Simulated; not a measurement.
# Si2Ir2Zr2, HSE06: a self-consistent calculation at fixed positions

Program: an electronic-structure code (development build), plane waves with its own PAW datasets. The cell is a known structure type with other elements put in, at an estimated volume. It was generated, and needn't be a real material.

## Input

Lengths are in Å, energies in eV and positions fractional. Keys for the starting density, mixing and convergence are left out.

```yaml
crystal:
  lattice:
    - [3.420829, 0.0, 0.0]
    - [0.0, 3.420829, 0.0]
    - [0.0, 0.0, 7.776363]
  atoms:
    - { symbol: Si, position: [0.0, 0.0, 0.0] }
    - { symbol: Si, position: [0.5, 0.5, 0.0] }
    - { symbol: Ir, position: [0.0, 0.5, 0.622] }
    - { symbol: Ir, position: [0.5, 0.0, 0.378] }
    - { symbol: Zr, position: [0.0, 0.5, 0.271] }
    - { symbol: Zr, position: [0.5, 0.0, 0.729] }
kpoints:
  mp_grid: { grid: [3, 3, 1], shift: [0, 0, 0] }
magnetization:
  spin_polarized: false
scf:
  occupations: { method: cold, width: 0.2971 }
hamiltonian:
  pseudopotentials: { kind: paw }
  xc: hse06
basis:
  ecutwfc: 420
```

## Result

The hybrid ran on the mesh above. Its free energy and density were then corrected to a 5×5×3 mesh, by adding the change that a PBE run showed between the two meshes.

- Free energy: -33518.9676 eV per cell, -5586.4946 eV per atom (its zero depends on the PAW datasets)
- Valence electrons: 66
- k-points at the start of the run: 3
- Spin: not polarised

Electrons near each atom are the smooth valence density's integral over a sphere (radii in Å: Si 1.40, Ir 1.40, Zr 1.40). The spheres may overlap, only waves up to 11 Å⁻¹ are summed, and the values aren't ionic charges.

| Atom | Electrons |
|---|---|
| Si 1 | 3.86 |
| Si 2 | 3.86 |
| Ir 3 | 16.33 |
| Ir 4 | 16.33 |
| Zr 5 | 10.64 |
| Zr 6 | 10.64 |

Long-wave Fourier components of the smooth valence density, as its integral over the cell times exp(-iG·r), in electrons:

| h k l | d, Å | Re | Im |
|---|---|---|---|
| 0 0 1 | 7.776 | -18.6 | 0.00 |
| 0 0 2 | 3.888 | -10.2 | 0.00 |
| 0 1 1 | 3.131 | 0.00 | -2.11 |
| 0 1 -1 | 3.131 | 0.00 | 2.11 |
| 1 0 1 | 3.131 | 0.00 | 2.11 |
| 1 0 -1 | 3.131 | 0.00 | -2.11 |
| 0 0 3 | 2.592 | 16.5 | 0.00 |
| 0 1 2 | 2.568 | 0.00 | 14.3 |
| 0 1 -2 | 2.568 | 0.00 | -14.3 |
| 1 0 2 | 2.568 | 0.00 | -14.3 |
| 1 0 -2 | 2.568 | 0.00 | 14.3 |
| 1 1 0 | 2.419 | -23.5 | 0.00 |
| 1 -1 0 | 2.419 | -23.5 | 0.00 |
| 1 1 1 | 2.310 | 12.1 | 0.00 |

This state isn't known to be the ground state.
